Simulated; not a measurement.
# InAg2Y, r2SCAN: a self-consistent calculation at fixed positions

Program: an electronic-structure code (development build), plane waves with its own PAW datasets. The cell is a known structure type with other elements put in, then strained and with its atoms displaced. It was generated, and needn't be a real material.

## Input

Lengths are in Å, energies in eV and positions fractional. Keys for the starting density, mixing and convergence are left out.

```yaml
crystal:
  lattice:
    - [-0.11074, 3.5447, 3.701052]
    - [3.530322, 0.002998, 3.587313]
    - [3.521299, 3.421938, 0.012022]
  atoms:
    - { symbol: In, position: [0.981484, 0.06183, 0.987135] }
    - { symbol: Ag, position: [0.239206, 0.296807, 0.216371] }
    - { symbol: Ag, position: [0.71157, 0.774076, 0.790579] }
    - { symbol: "Y", position: [0.463336, 0.516367, 0.553165] }
kpoints:
  mp_grid: { grid: [4, 5, 5], shift: [0.5, 0.0, 0.0] }
magnetization:
  spin_polarized: false
scf:
  occupations: { method: fermi_dirac }
  lower_state_search: "off"
hamiltonian:
  pseudopotentials: { kind: paw }
  xc: r2scan
basis:
  ecutwfc: 500
```

## Result

- Free energy: -24680.6947 eV per cell, -6170.1737 eV per atom (its zero depends on the PAW datasets)
- Energy extrapolated to zero smearing: -24680.6722 eV per cell
- Valence electrons: 62
- k-points at the start of the run: 50
- Spin: not polarised

Electrons near each atom are the smooth valence density's integral over a sphere (radii in Å: In 1.40, Ag 1.40, Y 1.40). The spheres may overlap, only waves up to 11 Å⁻¹ are summed, and the values aren't ionic charges.

| Atom | Electrons |
|---|---|
| In 1 | 11.42 |
| Ag 2 | 18.11 |
| Ag 3 | 18.09 |
| Y 4 | 8.81 |

Long-wave Fourier components of the smooth valence density, as the integral over the cell of the density times exp(-iG·r), in electrons:

| h k l | d, Å | Re | Im |
|---|---|---|---|
| 1 0 0 | 4.251 | -0.01 | -0.93 |
| 1 1 1 | 4.079 | 0.24 | -0.17 |
| 0 1 0 | 4.076 | -0.25 | -2.40 |
| 0 0 1 | 4.057 | 9.84 | 2.91 |
| 1 1 0 | 3.635 | -13.4 | 0.38 |
| 0 1 1 | 3.579 | -13.2 | 1.47 |
| 1 0 1 | 3.479 | -13.0 | -2.63 |
| 1 0 -1 | 2.586 | 31.0 | 6.21 |
| 2 1 1 | 2.558 | 32.7 | 1.07 |
| 1 -1 0 | 2.537 | 29.9 | 12.5 |
| 1 2 1 | 2.516 | 29.9 | -11.4 |
| 0 1 -1 | 2.471 | 29.4 | -5.97 |
| 1 1 2 | 2.454 | 29.6 | -4.95 |
| 2 1 0 | 2.226 | 6.77 | -1.68 |

This state isn't known to be the ground state.
